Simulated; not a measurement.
# Mg2Na2Sc2, PBE: a self-consistent calculation at fixed positions

Program: an electronic-structure code (development build), plane waves with its own PAW datasets. The cell is a known structure type with other elements put in, at an estimated volume. It was generated, and needn't be a real material.

## Input

Lengths are in Å, energies in eV and positions fractional. Keys for the starting density, mixing and convergence are left out.

```yaml
crystal:
  lattice:
    - [4.415117, 0.0, 0.0]
    - [0.0, 4.415117, 0.0]
    - [0.0, 0.0, 7.249408]
  atoms:
    - { symbol: Mg, position: [0.0, 0.0, 0.0] }
    - { symbol: Mg, position: [0.5, 0.5, 0.0] }
    - { symbol: Na, position: [0.5, 0.0, 0.63839] }
    - { symbol: Na, position: [0.0, 0.5, 0.36161] }
    - { symbol: Sc, position: [0.5, 0.0, 0.22429] }
    - { symbol: Sc, position: [0.0, 0.5, 0.77571] }
kpoints:
  mp_grid: { grid: [4, 4, 3], shift: [0.0, 0.0, 0.5] }
magnetization:
  spin_polarized: false
scf:
  occupations: { method: fermi_dirac, width: 0.0628 }
  lower_state_search: "off"
hamiltonian:
  pseudopotentials: { kind: paw }
  xc: pbe
basis:
  ecutwfc: 420
```

## Result

- Free energy: -11087.9338 eV per cell, -1847.9890 eV per atom (its zero depends on the PAW datasets)
- Energy extrapolated to zero smearing: -11087.8933 eV per cell
- Valence electrons: 60
- k-points at the start of the run: 12
- Spin: not polarised

Electrons near each atom are the smooth valence density's integral over a sphere (radii in Å: Mg 1.40, Na 1.40, Sc 1.40). The spheres may overlap, only waves up to 11 Å⁻¹ are summed, and the values aren't ionic charges.

| Atom | Electrons |
|---|---|
| Mg 1 | 9.23 |
| Mg 2 | 9.23 |
| Na 3 | 8.36 |
| Na 4 | 8.36 |
| Sc 5 | 9.54 |
| Sc 6 | 9.54 |

Long-wave Fourier components of the smooth valence density, as its integral over the cell times exp(-iG·r), in electrons:

| h k l | d, Å | Re | Im |
|---|---|---|---|
| 0 0 1 | 7.249 | 10.9 | 0.00 |
| 0 1 1 | 3.771 | 0.00 | -3.54 |
| 0 1 -1 | 3.771 | 0.00 | 3.54 |
| 1 0 1 | 3.771 | 0.00 | 3.54 |
| 1 0 -1 | 3.771 | 0.00 | -3.54 |
| 0 0 2 | 3.625 | -0.66 | 0.00 |
| 1 1 0 | 3.122 | -11.9 | 0.00 |
| 1 -1 0 | 3.122 | -11.9 | 0.00 |
| 1 1 1 | 2.867 | 20.1 | 0.00 |
| 1 1 -1 | 2.867 | 20.1 | 0.00 |
| 1 -1 1 | 2.867 | 20.1 | 0.00 |
| 1 -1 -1 | 2.867 | 20.1 | 0.00 |
| 0 1 2 | 2.801 | 0.00 | -16.5 |
| 0 1 -2 | 2.801 | 0.00 | 16.5 |

This state isn't known to be the ground state.
